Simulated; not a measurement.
# BaAuCu3, r2SCAN0: a self-consistent calculation at fixed positions

Program: an electronic-structure code (development build), plane waves with its own PAW datasets. The cell is a known structure type with other elements put in, at an estimated volume. It was generated, and needn't be a real material.

## Input

Lengths are in Å, energies in eV and positions fractional. Keys for the starting density, mixing and convergence are left out.

```yaml
crystal:
  lattice:
    - [0.0, 4.444853, 0.0]
    - [4.444853, 0.0, 0.0]
    - [2.222427, 2.222427, -4.941112]
  atoms:
    - { symbol: Ba, position: [0.0, 0.0, 0.0], spin: 0.0 }
    - { symbol: Au, position: [0.35808, 0.35808, 0.28384], spin: 0.0 }
    - { symbol: Cu, position: [0.60039, 0.60039, 0.79922], spin: 1.0 }
    - { symbol: Cu, position: [0.24971, 0.74971, 0.50058], spin: 1.0 }
    - { symbol: Cu, position: [0.74971, 0.24971, 0.50058], spin: 1.0 }
kpoints:
  mp_grid: { grid: [3, 3, 2], shift: [0, 0, 0] }
magnetization:
  spin_polarized: true
scf:
  occupations: { method: fermi_dirac }
hamiltonian:
  pseudopotentials: { kind: paw }
  xc: r2scan0
basis:
  ecutwfc: 500
```

## Result

The hybrid ran on the mesh above. Its free energy and density were then corrected to a 5×5×4 mesh, by adding the change that an r2SCAN run showed between the two meshes.

- Free energy: -39012.4297 eV per cell, -7802.4859 eV per atom (its zero depends on the PAW datasets)
- Valence electrons: 86
- k-points at the start of the run: 8
- Spin: collinear
- Total spin moment of the cell: about 0.2 μB

Electrons near each atom are the smooth valence density's integral over a sphere (radii in Å: Ba 1.40, Au 1.40, Cu 1.40). The spheres may overlap, only waves up to 11 Å⁻¹ are summed, and the values aren't ionic charges. The spin moments are the program's own, from other spheres that don't overlap.

| Atom | Electrons | Spin moment, μB |
|---|---|---|
| Ba 1 | 7.42 | 0.02 |
| Au 2 | 18.09 | 0.01 |
| Cu 3 | 18.54 | 0.02 |
| Cu 4 | 18.62 | 0.01 |
| Cu 5 | 18.62 | 0.01 |

Long-wave Fourier components of the smooth valence density, as its integral over the cell times exp(-iG·r), in electrons:

| h k l | d, Å | Re | Im |
|---|---|---|---|
| 0 0 1 | 4.941 | -26.0 | 0.99 |
| 0 1 0 | 4.054 | -17.0 | -1.63 |
| 0 1 1 | 4.054 | -17.0 | 1.63 |
| 1 0 0 | 4.054 | -17.0 | -1.63 |
| 1 0 1 | 4.054 | -17.0 | 1.63 |
| 1 -1 0 | 3.143 | 0.98 | 0.00 |
| 1 1 1 | 3.143 | 1.02 | 0.00 |
| 1 1 0 | 2.652 | 32.2 | -2.88 |
| 1 1 2 | 2.652 | 32.2 | 2.88 |
| 1 -1 1 | 2.652 | 32.2 | 2.88 |
| 1 -1 -1 | 2.652 | 32.2 | -2.88 |
| 0 1 2 | 2.647 | 16.2 | -8.37 |
| 0 1 -1 | 2.647 | 16.2 | 8.37 |
| 1 0 2 | 2.647 | 16.2 | -8.37 |

This state isn't known to be the ground state.
